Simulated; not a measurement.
# YSiPt, PBE: a self-consistent calculation at fixed positions

Program: an electronic-structure code (development build), plane waves with its own PAW datasets. The cell is a known structure type with other elements put in, at an estimated volume. It was generated, and needn't be a real material.

## Input

Lengths are in Å, energies in eV and positions fractional. Keys for the starting density, mixing and convergence are left out.

```yaml
crystal:
  lattice:
    - [0.0, 3.089678, 3.089678]
    - [3.089678, 0.0, 3.089678]
    - [3.089678, 3.089678, 0.0]
  atoms:
    - { symbol: "Y", position: [0.5, 0.5, 0.5] }
    - { symbol: Si, position: [0.0, 0.0, 0.0] }
    - { symbol: Pt, position: [0.25, 0.25, 0.25] }
kpoints:
  mp_grid: { grid: [5, 5, 5], shift: [0.0, 0.0, 0.0] }
magnetization:
  spin_polarized: false
scf:
  occupations: { method: fermi_dirac }
  lower_state_search: "off"
hamiltonian:
  pseudopotentials: { kind: paw }
  xc: pbe
basis:
  ecutwfc: 420
```

## Result

- Free energy: -17009.9377 eV per cell, -5669.9792 eV per atom (its zero depends on the PAW datasets)
- Energy extrapolated to zero smearing: -17009.8907 eV per cell
- Valence electrons: 33
- k-points at the start of the run: 10
- Spin: not polarised

Electrons near each atom are the smooth valence density's integral over a sphere (radii in Å: Y 1.40, Si 1.40, Pt 1.40). The spheres may overlap, only waves up to 11 Å⁻¹ are summed, and the values aren't ionic charges.

| Atom | Electrons |
|---|---|
| Y 1 | 9.20 |
| Si 2 | 3.32 |
| Pt 3 | 17.29 |

Long-wave Fourier components of the smooth valence density, as the integral over the cell of the density times exp(-iG·r), in electrons:

| h k l | d, Å | Re | Im |
|---|---|---|---|
| 0 1 0 | 3.568 | -4.71 | -12.5 |
| 1 0 0 | 3.568 | -4.71 | -12.5 |
| 0 0 1 | 3.568 | -4.71 | -12.5 |
| 1 1 1 | 3.568 | -4.71 | 12.5 |
| 0 1 1 | 3.090 | -4.55 | 0.00 |
| 1 0 1 | 3.090 | -4.55 | 0.00 |
| 1 1 0 | 3.090 | -4.55 | 0.00 |
| 0 1 -1 | 2.185 | 10.8 | 0.00 |
| 1 0 -1 | 2.185 | 10.8 | 0.00 |
| 1 -1 0 | 2.185 | 10.8 | 0.00 |
| 1 2 1 | 2.185 | 10.8 | 0.00 |
| 2 1 1 | 2.185 | 10.8 | 0.00 |
| 1 1 2 | 2.185 | 10.8 | 0.00 |
| 0 2 1 | 1.863 | -2.52 | 5.47 |

This state isn't known to be the ground state.
